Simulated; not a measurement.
# MnBi2Te4, PBE with spin-orbit coupling: a self-consistent calculation at fixed positions

Program: an electronic-structure code (development build), plane waves with its own PAW datasets. The cell is strained, with displaced atoms. It was generated, and needn't be a real material.

## Input

Lengths are in Å, energies in eV and positions fractional. Keys for the starting density, mixing and convergence are left out.

```yaml
crystal:
  lattice:
    - [2.125736, 3.636993, 0.06502]
    - [-2.185105, 3.67127, 0.038525]
    - [0.103159, -2.247974, 12.863342]
  atoms:
    - { symbol: Mn, position: [0.009498, 0.973324, 0.025449] }
    - { symbol: Bi, position: [0.421514, 0.466737, 0.258959] }
    - { symbol: Bi, position: [0.579483, 0.562673, 0.723284] }
    - { symbol: Te, position: [0.169649, 0.136614, 0.416917] }
    - { symbol: Te, position: [0.895947, 0.839819, 0.61374] }
    - { symbol: Te, position: [0.258556, 0.343724, 0.889018] }
    - { symbol: Te, position: [0.70913, 0.6961, 0.127042] }
kpoints:
  mp_grid: { grid: [5, 5, 2], shift: [0.5, 0.0, 0.0] }
magnetization:
  noncollinear: true
  spin_orbit: true
scf:
  occupations: { method: fermi_dirac }
hamiltonian:
  pseudopotentials: { kind: paw_fr }
  xc: pbe
basis:
  ecutwfc: 420
```

## Result

- Free energy: -56704.0247 eV per cell, -8100.5750 eV per atom (its zero depends on the PAW datasets)
- Energy extrapolated to zero smearing: -56703.8765 eV per cell
- Valence electrons: 109
- k-points at the start of the run: 26
- Spin: spinor wavefunctions, with every site's spin moment under 0.01 μB

Electrons near each atom are the smooth valence density's integral over a sphere (radii in Å: Mn 1.40, Bi 1.40, Te 1.40). The spheres may overlap, only waves up to 11 Å⁻¹ are summed, and the values aren't ionic charges.

| Atom | Electrons |
|---|---|
| Mn 1 | 14.12 |
| Bi 2 | 12.82 |
| Bi 3 | 12.92 |
| Te 4 | 14.01 |
| Te 5 | 14.17 |
| Te 6 | 14.05 |
| Te 7 | 14.21 |

Long-wave Fourier components of the smooth valence density, as its integral over the cell times exp(-iG·r), in electrons:

| h k l | d, Å | Re | Im |
|---|---|---|---|
| 0 0 1 | 12.893 | 8.82 | -1.24 |
| 0 0 2 | 6.447 | -0.49 | -8.87 |
| 0 0 3 | 4.298 | 9.48 | -4.26 |
| 0 1 0 | 3.723 | -3.42 | 5.84 |
| 1 0 0 | 3.678 | 5.48 | -3.89 |
| 0 1 -1 | 3.669 | -2.37 | 4.10 |
| 1 1 -1 | 3.627 | 8.17 | 4.57 |
| 1 1 0 | 3.608 | 2.12 | 1.05 |
| 1 0 -1 | 3.604 | 3.33 | -1.85 |
| 0 1 1 | 3.492 | -6.47 | -0.39 |
| 1 0 1 | 3.474 | -3.59 | 3.83 |
| 1 1 -2 | 3.385 | -8.78 | 6.14 |
| 0 1 -2 | 3.362 | -5.53 | -0.44 |
| 1 1 1 | 3.340 | -5.87 | 2.28 |

This state isn't known to be the ground state.
